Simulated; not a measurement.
# P2Te2Eu2, PBE: a self-consistent calculation at fixed positions

Program: an electronic-structure code (development build), plane waves with its own PAW datasets. The cell is a known structure type with other elements put in, at an estimated volume. It was generated, and needn't be a real material.

## Input

Lengths are in Å, energies in eV and positions fractional. Keys for the starting density, mixing and convergence are left out.

```yaml
crystal:
  lattice:
    - [6.9933849, 0.0, 0.0]
    - [0.37795673, 5.51073202, 3.63197818]
    - [-1.08841845, -0.93835152, 3.63197818]
  atoms:
    - { symbol: P, position: [0.75337, 0.51507, 0.61913] }
    - { symbol: P, position: [0.24663, 0.48493, 0.38087] }
    - { symbol: Te, position: [0.09445, 0.25352, 0.92048] }
    - { symbol: Te, position: [0.90555, 0.74648, 0.07952] }
    - { symbol: Eu, position: [0.63647, 0.20036, 0.21804] }
    - { symbol: Eu, position: [0.36353, 0.79964, 0.78196] }
kpoints:
  mp_grid: { grid: [3, 3, 5], shift: [0.5, 0.5, 0.0] }
magnetization:
  spin_polarized: true
scf:
  occupations: { method: fermi_dirac }
hamiltonian:
  pseudopotentials: { kind: paw }
  xc: pbe
basis:
  ecutwfc: 420
```

## Result

- Free energy: -33005.6753 eV per cell, -5500.9459 eV per atom (its zero depends on the PAW datasets)
- Energy extrapolated to zero smearing: -33005.5614 eV per cell
- Valence electrons: 76
- k-points at the start of the run: 23
- Spin: collinear
- Total spin moment of the cell: about 14.5 μB

Electrons near each atom are the smooth valence density's integral over a sphere (radii in Å: P 1.39, Te 1.40, Eu 1.40). The spheres may overlap, only waves up to 11 Å⁻¹ are summed, and the values aren't ionic charges. The spin moments are the program's own, from other spheres that don't overlap.

| Atom | Electrons | Spin moment, μB |
|---|---|---|
| P 1 | 4.45 | 0.02 |
| P 2 | 4.45 | 0.02 |
| Te 3 | 14.07 | 0.01 |
| Te 4 | 14.07 | 0.01 |
| Eu 5 | 14.78 | 6.79 |
| Eu 6 | 14.78 | 6.79 |

Long-wave Fourier components of the smooth valence density, as its integral over the cell times exp(-iG·r), in electrons:

| h k l | d, Å | Re | Im |
|---|---|---|---|
| 1 0 0 | 6.639 | 4.26 | 0.00 |
| 0 1 0 | 6.244 | 0.30 | 0.00 |
| 1 1 0 | 4.938 | -1.66 | 0.00 |
| 1 -1 0 | 4.239 | -9.33 | 0.00 |
| 1 0 -1 | 3.632 | -6.20 | 0.00 |
| 0 1 1 | 3.632 | -6.20 | 0.00 |
| 0 0 1 | 3.549 | 19.5 | 0.00 |
| 1 -1 -1 | 3.546 | 19.5 | 0.00 |
| 2 0 0 | 3.319 | 0.23 | 0.00 |
| 2 1 0 | 3.135 | -34.1 | 0.00 |
| 0 2 0 | 3.122 | -31.9 | 0.00 |
| 1 2 0 | 3.006 | 4.40 | 0.00 |
| 1 1 1 | 2.918 | 18.2 | 0.00 |
| 2 0 -1 | 2.916 | 18.1 | 0.00 |

This state isn't known to be the ground state.
